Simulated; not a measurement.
# Ag2Ni2O4, PBE with spin-orbit coupling: a self-consistent calculation at fixed positions

Program: an electronic-structure code (development build), plane waves with its own PAW datasets. The cell is a known structure type with other elements put in, at an estimated volume. It was generated, and needn't be a real material.

## Input

Lengths are in Å, energies in eV and positions fractional. Keys for the starting density, mixing and convergence are left out.

```yaml
crystal:
  lattice:
    - [2.81211, 4.870716, 0.0]
    - [-1.406055, 2.435358, 0.0]
    - [0.0, -1.623572, 5.190176]
  atoms:
    - { symbol: Ag, position: [0.0, 0.0, 0.0] }
    - { symbol: Ag, position: [0.5, 0.0, 0.0] }
    - { symbol: Ni, position: [0.25, 0.5, 0.5], spin: 2, spin_axis: [0.0, -0.29855, 0.95439] }
    - { symbol: Ni, position: [0.75, 0.5, 0.5], spin: 2, spin_axis: [0.0, -0.29855, 0.95439] }
    - { symbol: O, position: [0.114, 0.228, 0.684] }
    - { symbol: O, position: [0.614, 0.228, 0.684] }
    - { symbol: O, position: [0.386, 0.772, 0.316] }
    - { symbol: O, position: [0.886, 0.772, 0.316] }
kpoints:
  mp_grid: { grid: [4, 7, 4], shift: [0.5, 0.0, 0.5] }
magnetization:
  noncollinear: true
  spin_orbit: true
scf:
  occupations: { method: fermi_dirac }
hamiltonian:
  pseudopotentials: { kind: paw_fr }
  xc: pbe
basis:
  ecutwfc: 420
```

## Result

- Free energy: -29127.1997 eV per cell, -3640.9000 eV per atom (its zero depends on the PAW datasets)
- Energy extrapolated to zero smearing: -29127.1409 eV per cell
- Valence electrons: 98
- k-points at the start of the run: 56
- Spin: spinor wavefunctions
- Total spin moment of the cell: about (0.1, -1.6, 0.0) μB

Electrons near each atom are the smooth valence density's integral over a sphere (radii in Å: Ag 1.40, Ni 1.38, O 0.95). The spheres may overlap, only waves up to 11 Å⁻¹ are summed, and the values aren't ionic charges. The spin moments are the program's own, under a smooth weight round each atom that overlaps its neighbours', so an atom can show some of a neighbour's spin and they needn't add up to the total.

| Atom | Electrons | Spin moment (x, y, z), μB |
|---|---|---|
| Ag 1 | 18.30 | 0.00, -0.01, 0.00 |
| Ag 2 | 18.30 | 0.00, -0.01, 0.00 |
| Ni 3 | 19.21 | 0.06, -0.62, 0.00 |
| Ni 4 | 19.21 | 0.06, -0.62, 0.00 |
| O 5 | 5.76 | 0.01, -0.16, 0.00 |
| O 6 | 5.76 | 0.01, -0.16, 0.00 |
| O 7 | 5.76 | 0.01, -0.16, 0.00 |
| O 8 | 5.76 | 0.01, -0.16, 0.00 |

Long-wave Fourier components of the smooth valence density, as its integral over the cell times exp(-iG·r), in electrons:

| h k l | d, Å | Re | Im |
|---|---|---|---|
| 0 0 1 | 5.190 | -8.24 | 0.00 |
| 0 0 2 | 2.595 | 36.8 | 0.00 |
| 0 1 0 | 2.406 | -0.96 | 0.00 |
| 2 0 0 | 2.406 | -0.96 | 0.00 |
| 2 1 -1 | 2.406 | -0.96 | 0.00 |
| 0 1 -1 | 2.324 | 29.8 | 0.00 |
| 2 0 -1 | 2.324 | 29.8 | 0.00 |
| 2 1 0 | 2.324 | 29.8 | 0.00 |
| 0 1 1 | 2.065 | 49.8 | 0.00 |
| 2 0 1 | 2.065 | 49.8 | 0.00 |
| 2 1 -2 | 2.065 | 49.8 | 0.00 |
| 0 1 -2 | 1.918 | 2.93 | 0.00 |
| 2 0 -2 | 1.918 | 2.93 | 0.00 |
| 2 1 1 | 1.918 | 2.93 | 0.00 |

This state isn't known to be the ground state.
